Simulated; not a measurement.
# Na2Yb2Se6Ho2, a composed functional: a self-consistent calculation at fixed positions

Program: an electronic-structure code (development build), plane waves with its own PAW datasets. The cell is a stack of two films. It was generated, and needn't be a real material.

## Input

Lengths are in Å, energies in eV and positions fractional. Keys for the starting density, mixing and convergence are left out.

```yaml
crystal:
  lattice:
    - [4.075676, -0.065855, 0.046719]
    - [2.094869, -3.349016, 0.043304]
    - [0.24818, -0.122336, 21.87711]
  atoms:
    - { symbol: Na, position: [0.176275, 0.758358, 0.198501] }
    - { symbol: Na, position: [0.870517, 0.390816, 0.521117] }
    - { symbol: Yb, position: [0.866653, 0.422044, 0.03451] }
    - { symbol: Yb, position: [0.534365, 0.02279, 0.36525] }
    - { symbol: Se, position: [0.512766, 0.067656, 0.109154] }
    - { symbol: Se, position: [0.181757, 0.741557, 0.441032] }
    - { symbol: Se, position: [0.867539, 0.38309, 0.282671] }
    - { symbol: Se, position: [0.508096, 0.08302, 0.61332] }
    - { symbol: Ho, position: [0.023533, 0.886295, 0.714952] }
    - { symbol: Ho, position: [0.367201, 0.288534, 0.865382] }
    - { symbol: Se, position: [0.662266, 0.571524, 0.792517] }
    - { symbol: Se, position: [0.990546, 0.94524, 0.94382] }
kpoints:
  mp_grid: { grid: [5, 5, 1], shift: [0.5, 0.5, 0.5] }
magnetization:
  spin_polarized: false
scf:
  occupations: { method: fermi_dirac }
  lower_state_search: "off"
hamiltonian:
  pseudopotentials: { kind: paw }
  xc: { exchange: rpw86, correlation: pbe }
basis:
  ecutwfc: 420
```

## Result

- Free energy: -86519.5876 eV per cell, -7209.9656 eV per atom (its zero depends on the PAW datasets)
- Energy extrapolated to zero smearing: -86518.7394 eV per cell
- Valence electrons: 204
- k-points at the start of the run: 13
- Spin: not polarised

Electrons near each atom are the smooth valence density's integral over a sphere (radii in Å: Na 1.40, Yb 1.40, Se 1.40, Ho 1.40). The spheres may overlap, only waves up to 11 Å⁻¹ are summed, and the values aren't ionic charges.

| Atom | Electrons |
|---|---|
| Na 1 | 8.28 |
| Na 2 | 8.28 |
| Yb 3 | 22.11 |
| Yb 4 | 21.99 |
| Se 5 | 15.15 |
| Se 6 | 15.15 |
| Se 7 | 15.08 |
| Se 8 | 14.89 |
| Ho 9 | 18.91 |
| Ho 10 | 19.10 |
| Se 11 | 15.34 |
| Se 12 | 15.25 |

Long-wave Fourier components of the smooth valence density, as its integral over the cell times exp(-iG·r), in electrons:

| h k l | d, Å | Re | Im |
|---|---|---|---|
| 0 0 1 | 21.872 | 12.0 | 5.40 |
| 0 0 2 | 10.936 | 0.02 | 21.1 |
| 0 0 3 | 7.291 | 16.8 | -21.2 |
| 0 0 4 | 5.468 | -10.4 | -12.1 |
| 0 0 5 | 4.374 | -0.77 | -7.43 |
| 0 0 6 | 3.645 | -9.14 | -9.81 |
| 1 1 0 | 3.523 | -8.43 | 3.82 |
| 1 1 1 | 3.492 | -11.6 | 5.98 |
| 1 1 -1 | 3.464 | 14.2 | -23.0 |
| 1 0 0 | 3.420 | 2.13 | 12.9 |
| 1 0 1 | 3.386 | 16.5 | 11.4 |
| 1 1 2 | 3.378 | -12.4 | -0.15 |
| 1 0 -1 | 3.372 | 8.14 | 5.31 |
| 1 1 -2 | 3.329 | 0.14 | -6.21 |

This state isn't known to be the ground state.
